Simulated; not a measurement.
# Cr2As2, PBE +U: a self-consistent calculation at fixed positions

Program: an electronic-structure code (development build), plane waves with its own PAW datasets. The cell is a known structure type with other elements put in, at an estimated volume. It was generated, and needn't be a real material.

## Input

Lengths are in Å, energies in eV and positions fractional. Keys for the starting density, mixing and convergence are left out.

```yaml
crystal:
  lattice:
    - [5.20522147, 2.60261073, 2.60261073]
    - [2.60261073, 5.20522147, 2.60261073]
    - [2.60261073, 2.60261073, 5.20522147]
  atoms:
    - { symbol: Cr, position: [0.0, 0.0, 0.0], spin: 3.0 }
    - { symbol: Cr, position: [0.5, 0.5, 0.5], spin: 3.0 }
    - { symbol: As, position: [0.25, 0.25, 0.25] }
    - { symbol: As, position: [0.75, 0.75, 0.75] }
kpoints:
  mp_grid: { grid: [6, 6, 6], shift: [0.5, 0.5, 0.5] }
magnetization:
  spin_polarized: true
scf:
  occupations: { method: fermi_dirac, width: 0.0527 }
hamiltonian:
  pseudopotentials: { kind: paw }
  xc: pbe
  hubbard:
    projectors: all-electron-ortho-atomic
    sites: [{ species: Cr, l: d, u_eff: 1.67 }]
basis:
  ecutwfc: 420
```

## Result

- Free energy: -16465.7356 eV per cell, -4116.4339 eV per atom (its zero depends on the PAW datasets)
- Energy extrapolated to zero smearing: -16465.7264 eV per cell
- Valence electrons: 58
- k-points at the start of the run: 28
- Spin: collinear
- Total spin moment of the cell: about 6.1 μB

Electrons near each atom are the smooth valence density's integral over a sphere (radii in Å: Cr 1.40, As 1.40). The spheres may overlap, only waves up to 11 Å⁻¹ are summed, and the values aren't ionic charges. The spin moments are the program's own, from other spheres that don't overlap.

| Atom | Electrons | Spin moment, μB |
|---|---|---|
| Cr 1 | 13.16 | 3.14 |
| Cr 2 | 13.16 | 3.14 |
| As 3 | 14.25 | -0.27 |
| As 4 | 14.25 | -0.27 |

Long-wave Fourier components of the smooth valence density, as the integral over the cell of the density times exp(-iG·r), in electrons:

| h k l | d, Å | Re | Im |
|---|---|---|---|
| 0 1 1 | 3.005 | -1.41 | 0.00 |
| 1 0 1 | 3.005 | -1.41 | 0.00 |
| 1 1 0 | 3.005 | -1.41 | 0.00 |
| 2 2 2 | 3.005 | -1.41 | 0.00 |
| 2 1 1 | 2.603 | 35.0 | 0.00 |
| 1 1 2 | 2.603 | 35.0 | 0.00 |
| 1 2 1 | 2.603 | 35.0 | 0.00 |
| 1 0 -1 | 1.840 | 25.2 | 0.00 |
| 1 -1 0 | 1.840 | 25.2 | 0.00 |
| 0 1 -1 | 1.840 | 25.2 | 0.00 |
| 2 3 3 | 1.840 | 25.2 | 0.00 |
| 3 2 3 | 1.840 | 25.2 | 0.00 |
| 3 3 2 | 1.840 | 25.2 | 0.00 |
| 2 0 0 | 1.569 | -0.98 | 0.00 |

This state isn't known to be the ground state.
